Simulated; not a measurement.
# Fe2O2Cl2, r2SCAN +U: a self-consistent calculation at fixed positions

Program: an electronic-structure code (development build), plane waves with its own PAW datasets. The cell matches entry 1010309 of the Crystallography Open Database, at 0.999 times its volume per atom.

## Input

Lengths are in Å, energies in eV and positions fractional. Keys for the starting density, mixing and convergence are left out.

```yaml
crystal:
  lattice:
    - [3.74886332, 0.0, 0.0]
    - [0.0, 7.94759024, 0.0]
    - [0.0, 0.0, 3.29899972]
  atoms:
    - { symbol: Fe, position: [0.0, 0.097, 0.5] }
    - { symbol: Fe, position: [0.5, 0.903, 0.0] }
    - { symbol: O, position: [0.0, 0.917, 0.0] }
    - { symbol: O, position: [0.5, 0.083, 0.5] }
    - { symbol: Cl, position: [0.0, 0.305, 0.0] }
    - { symbol: Cl, position: [0.5, 0.695, 0.5] }
kpoints:
  mp_grid: { grid: [5, 3, 6], shift: [0.5, 0.5, 0.0] }
magnetization:
  spin_polarized: true
scf:
  occupations: { method: fermi_dirac }
hamiltonian:
  pseudopotentials: { kind: paw }
  xc: r2scan
  hubbard:
    projectors: all-electron-ortho-atomic
    sites: [{ species: Fe, l: d, u_eff: 6.65 }]
total_charge: -1
basis:
  ecutwfc: 500
```

## Result

- Free energy: -12267.4358 eV per cell, -2044.5726 eV per atom (its zero depends on the PAW datasets)
- Energy extrapolated to zero smearing: -12267.4176 eV per cell
- Valence electrons: 59
- k-points at the start of the run: 24
- Spin: collinear
- Total spin moment of the cell: about 7.0 μB

Electrons near each atom are the smooth valence density's integral over a sphere (radii in Å: Fe 1.40, O 0.95, Cl 1.28). The spheres may overlap, only waves up to 11 Å⁻¹ are summed, and the values aren't ionic charges. The spin moments are the program's own, from other spheres that don't overlap.

| Atom | Electrons | Spin moment, μB |
|---|---|---|
| Fe 1 | 16.08 | 3.14 |
| Fe 2 | 16.08 | 3.14 |
| O 3 | 5.82 | -0.07 |
| O 4 | 5.82 | -0.07 |
| Cl 5 | 6.39 | 0.00 |
| Cl 6 | 6.39 | 0.00 |

Long-wave Fourier components of the smooth valence density, as its integral over the cell times exp(-iG·r), in electrons:

| h k l | d, Å | Re | Im |
|---|---|---|---|
| 0 1 0 | 7.948 | 30.3 | 0.00 |
| 0 2 0 | 3.974 | 6.54 | 0.00 |
| 1 1 0 | 3.391 | 0.00 | -16.7 |
| 1 -1 0 | 3.391 | 0.00 | 16.7 |
| 0 1 1 | 3.047 | 0.00 | 10.7 |
| 0 1 -1 | 3.047 | 0.00 | 10.7 |
| 1 2 0 | 2.727 | 0.00 | -8.99 |
| 1 -2 0 | 2.727 | 0.00 | 8.99 |
| 0 3 0 | 2.649 | -0.32 | 0.00 |
| 0 2 1 | 2.538 | 0.00 | 29.3 |
| 0 2 -1 | 2.538 | 0.00 | 29.3 |
| 1 0 1 | 2.477 | -7.23 | 0.00 |
| 1 0 -1 | 2.477 | -7.23 | 0.00 |
| 1 1 1 | 2.365 | -11.0 | 0.00 |

This state isn't known to be the ground state.
